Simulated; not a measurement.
# Yb8Sn4, PBE: a self-consistent calculation at fixed positions

Program: an electronic-structure code (development build), plane waves with its own PAW datasets. The cell matches entry 1527908 of the Crystallography Open Database, at 1.006 times its volume per atom.

## Input

Lengths are in Å, energies in eV and positions fractional. Keys for the starting density, mixing and convergence are left out.

```yaml
crystal:
  lattice:
    - [2.69113443, 4.66117912, 0.0]
    - [-2.69113443, 4.66117912, 7.07781884]
    - [5.38226886, 0.0, 7.07781884]
  atoms:
    - { symbol: Yb, position: [0.0, 0.0, 0.0] }
    - { symbol: Yb, position: [0.5, 0.5, 0.5] }
    - { symbol: Yb, position: [0.25, 0.75, 0.75] }
    - { symbol: Yb, position: [0.75, 0.25, 0.25] }
    - { symbol: Yb, position: [0.125, 0.5417, 0.2083] }
    - { symbol: Yb, position: [0.625, 0.0417, 0.7083] }
    - { symbol: Yb, position: [0.37495, 0.95835, 0.29165] }
    - { symbol: Yb, position: [0.87495, 0.45835, 0.79165] }
    - { symbol: Sn, position: [0.375, 0.2917, 0.9583] }
    - { symbol: Sn, position: [0.875, 0.7917, 0.4583] }
    - { symbol: Sn, position: [0.12495, 0.20835, 0.54165] }
    - { symbol: Sn, position: [0.62495, 0.70835, 0.04165] }
kpoints:
  mp_grid: { grid: [4, 3, 3], shift: [0.0, 0.5, 0.5] }
magnetization:
  spin_polarized: true
scf:
  occupations: { method: fermi_dirac }
hamiltonian:
  pseudopotentials: { kind: paw }
  xc: pbe
basis:
  ecutwfc: 420
```

## Result

- Free energy: -134464.4144 eV per cell, -11205.3679 eV per atom (its zero depends on the PAW datasets)
- Energy extrapolated to zero smearing: -134464.1051 eV per cell
- Valence electrons: 248
- k-points at the start of the run: 19
- Spin: collinear, with every site's spin moment under 0.01 μB

Electrons near each atom are the smooth valence density's integral over a sphere (radii in Å: Yb 1.40, Sn 1.40). The spheres may overlap, only waves up to 11 Å⁻¹ are summed, and the values aren't ionic charges.

| Atom | Electrons |
|---|---|
| Yb 1 | 21.99 |
| Yb 2 | 21.99 |
| Yb 3 | 21.99 |
| Yb 4 | 21.99 |
| Yb 5 | 22.04 |
| Yb 6 | 22.04 |
| Yb 7 | 22.04 |
| Yb 8 | 22.04 |
| Sn 9 | 12.31 |
| Sn 10 | 12.31 |
| Sn 11 | 12.31 |
| Sn 12 | 12.31 |

Long-wave Fourier components of the smooth valence density, as its integral over the cell times exp(-iG·r), in electrons:

| h k l | d, Å | Re | Im |
|---|---|---|---|
| 1 0 1 | 4.661 | 18.0 | -0.02 |
| 0 1 -1 | 4.661 | 18.0 | 0.02 |
| 1 1 0 | 4.661 | 18.0 | 0.00 |
| 0 0 2 | 3.893 | -30.2 | -0.01 |
| 0 2 0 | 3.893 | 30.2 | -0.01 |
| 1 1 2 | 3.893 | 30.2 | 0.01 |
| 1 -1 0 | 3.893 | -30.2 | -0.01 |
| 1 2 1 | 3.893 | -30.2 | 0.00 |
| 1 0 -1 | 3.893 | 30.2 | 0.00 |
| 0 2 2 | 3.539 | -37.6 | 0.00 |
| 0 1 3 | 2.819 | 110 | 0.01 |
| 0 3 1 | 2.819 | 110 | -0.01 |
| 1 2 3 | 2.819 | 110 | 0.01 |
| 1 -2 -1 | 2.819 | 110 | 0.01 |

This state isn't known to be the ground state.
